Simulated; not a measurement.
# Sc3CoC4, a composed functional: a self-consistent calculation at fixed positions

Program: an electronic-structure code (development build), plane waves with its own PAW datasets. The cell matches entry 2300713 of the Crystallography Open Database, at 1.041 times its volume per atom.

## Input

Lengths are in Å, energies in eV and positions fractional. Keys for the starting density, mixing and convergence are left out.

```yaml
crystal:
  lattice:
    - [0.0, 4.429407, 0.0]
    - [3.428989, 0.0, 0.0]
    - [1.714495, 2.214703, -6.072443]
  atoms:
    - { symbol: Sc, position: [0.0, 0.5, 0.0] }
    - { symbol: Sc, position: [0.68806, 0.68806, 0.62388] }
    - { symbol: Sc, position: [0.31194, 0.31194, 0.37612] }
    - { symbol: Co, position: [0.5, 0.0, 0.0] }
    - { symbol: C, position: [0.04137, 0.87507, 0.24986] }
    - { symbol: C, position: [0.70877, 0.87507, 0.24986] }
    - { symbol: C, position: [0.95863, 0.12493, 0.75014] }
    - { symbol: C, position: [0.29123, 0.12493, 0.75014] }
kpoints:
  mp_grid: { grid: [4, 6, 3], shift: [0.0, 0.5, 0.0] }
magnetization:
  spin_polarized: false
scf:
  occupations: { method: cold, width: 0.283 }
  lower_state_search: "off"
hamiltonian:
  pseudopotentials: { kind: paw }
  xc: { exchange: r2scan, correlation: pbesol }
basis:
  ecutwfc: 500
```

## Result

- Free energy: -12582.7222 eV per cell, -1572.8403 eV per atom (its zero depends on the PAW datasets)
- Energy extrapolated to zero smearing: -12582.7279 eV per cell
- Valence electrons: 66
- k-points at the start of the run: 36
- Spin: not polarised

Electrons near each atom are the smooth valence density's integral over a sphere (radii in Å: Sc 1.40, Co 1.39, C 1.06). The spheres may overlap, only waves up to 11 Å⁻¹ are summed, and the values aren't ionic charges.

| Atom | Electrons |
|---|---|
| Sc 1 | 9.84 |
| Sc 2 | 9.75 |
| Sc 3 | 9.75 |
| Co 4 | 17.08 |
| C 5 | 4.10 |
| C 6 | 4.10 |
| C 7 | 4.10 |
| C 8 | 4.10 |

Long-wave Fourier components of the smooth valence density, as its integral over the cell times exp(-iG·r), in electrons:

| h k l | d, Å | Re | Im |
|---|---|---|---|
| 0 0 1 | 6.072 | 11.8 | 0.00 |
| 1 0 0 | 4.161 | -8.26 | 0.00 |
| 1 0 1 | 4.161 | -8.26 | 0.00 |
| 0 1 0 | 3.300 | 8.57 | 0.00 |
| 0 1 1 | 3.300 | 8.57 | 0.00 |
| 0 0 2 | 3.036 | 9.68 | 0.00 |
| 1 0 2 | 2.988 | 2.01 | 0.00 |
| 1 0 -1 | 2.988 | 2.01 | 0.00 |
| 1 1 1 | 2.712 | -1.87 | 0.00 |
| 1 -1 0 | 2.712 | -1.87 | 0.00 |
| 0 1 2 | 2.616 | 10.4 | 0.00 |
| 0 1 -1 | 2.616 | 10.4 | 0.00 |
| 1 1 2 | 2.476 | -24.1 | 0.00 |
| 1 1 0 | 2.476 | -24.1 | 0.00 |

This state isn't known to be the ground state.
